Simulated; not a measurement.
# Zr6In2, a composed functional: a self-consistent calculation at fixed positions

Program: an electronic-structure code (development build), plane waves with its own PAW datasets. The cell is strained, with displaced atoms. It was generated, and needn't be a real material.

## Input

Lengths are in Å, energies in eV and positions fractional. Keys for the starting density, mixing and convergence are left out.

```yaml
crystal:
  lattice:
    - [8.67727, -0.029931, -0.039548]
    - [-0.014966, 4.405181, 0.001643]
    - [-0.019774, 0.001643, 4.351707]
  atoms:
    - { symbol: Zr, position: [0.993187, 0.541992, 0.503683] }
    - { symbol: Zr, position: [0.4991, 0.494838, 0.503964] }
    - { symbol: Zr, position: [0.249932, 0.011713, 0.506585] }
    - { symbol: Zr, position: [0.750771, 0.999244, 0.517343] }
    - { symbol: Zr, position: [0.247526, 0.500547, 0.015249] }
    - { symbol: Zr, position: [0.748445, 0.49545, 0.988737] }
    - { symbol: In, position: [0.991634, 0.999159, 0.013965] }
    - { symbol: In, position: [0.508154, 0.99105, 0.983524] }
kpoints:
  mp_grid: { grid: [2, 4, 4], shift: [0.0, 0.0, 0.5] }
magnetization:
  spin_polarized: false
scf:
  occupations: { method: fermi_dirac }
  lower_state_search: "off"
hamiltonian:
  pseudopotentials: { kind: paw }
  xc: { exchange: { b88: 0.34, rpw86: 0.66 }, correlation: pbe }
basis:
  ecutwfc: 420
```

## Result

- Free energy: -36561.0737 eV per cell, -4570.1342 eV per atom (its zero depends on the PAW datasets)
- Energy extrapolated to zero smearing: -36560.9630 eV per cell
- Valence electrons: 98
- k-points at the start of the run: 16
- Spin: not polarised

Electrons near each atom are the smooth valence density's integral over a sphere (radii in Å: Zr 1.40, In 1.40). The spheres may overlap, only waves up to 11 Å⁻¹ are summed, and the values aren't ionic charges.

| Atom | Electrons |
|---|---|
| Zr 1 | 10.22 |
| Zr 2 | 10.19 |
| Zr 3 | 10.17 |
| Zr 4 | 10.24 |
| Zr 5 | 10.15 |
| Zr 6 | 10.22 |
| In 7 | 11.79 |
| In 8 | 11.78 |

Long-wave Fourier components of the smooth valence density, as its integral over the cell times exp(-iG·r), in electrons:

| h k l | d, Å | Re | Im |
|---|---|---|---|
| 1 0 0 | 8.677 | 0.11 | 1.66 |
| 0 1 0 | 4.405 | 3.13 | 1.77 |
| 0 0 1 | 4.352 | 2.74 | 1.63 |
| 2 0 0 | 4.338 | 2.75 | 0.49 |
| 1 -1 0 | 3.939 | 0.76 | -1.13 |
| 1 1 0 | 3.917 | -0.20 | 2.52 |
| 1 0 -1 | 3.904 | 1.85 | 2.52 |
| 1 0 1 | 3.876 | -1.80 | -1.08 |
| 2 -1 0 | 3.102 | 3.64 | -2.64 |
| 0 1 1 | 3.097 | 3.16 | 0.23 |
| 0 1 -1 | 3.095 | 3.24 | -1.57 |
| 2 0 -1 | 3.086 | 3.16 | -0.57 |
| 2 1 0 | 3.080 | 3.45 | 2.24 |
| 2 0 1 | 3.058 | 3.41 | -1.28 |

This state isn't known to be the ground state.
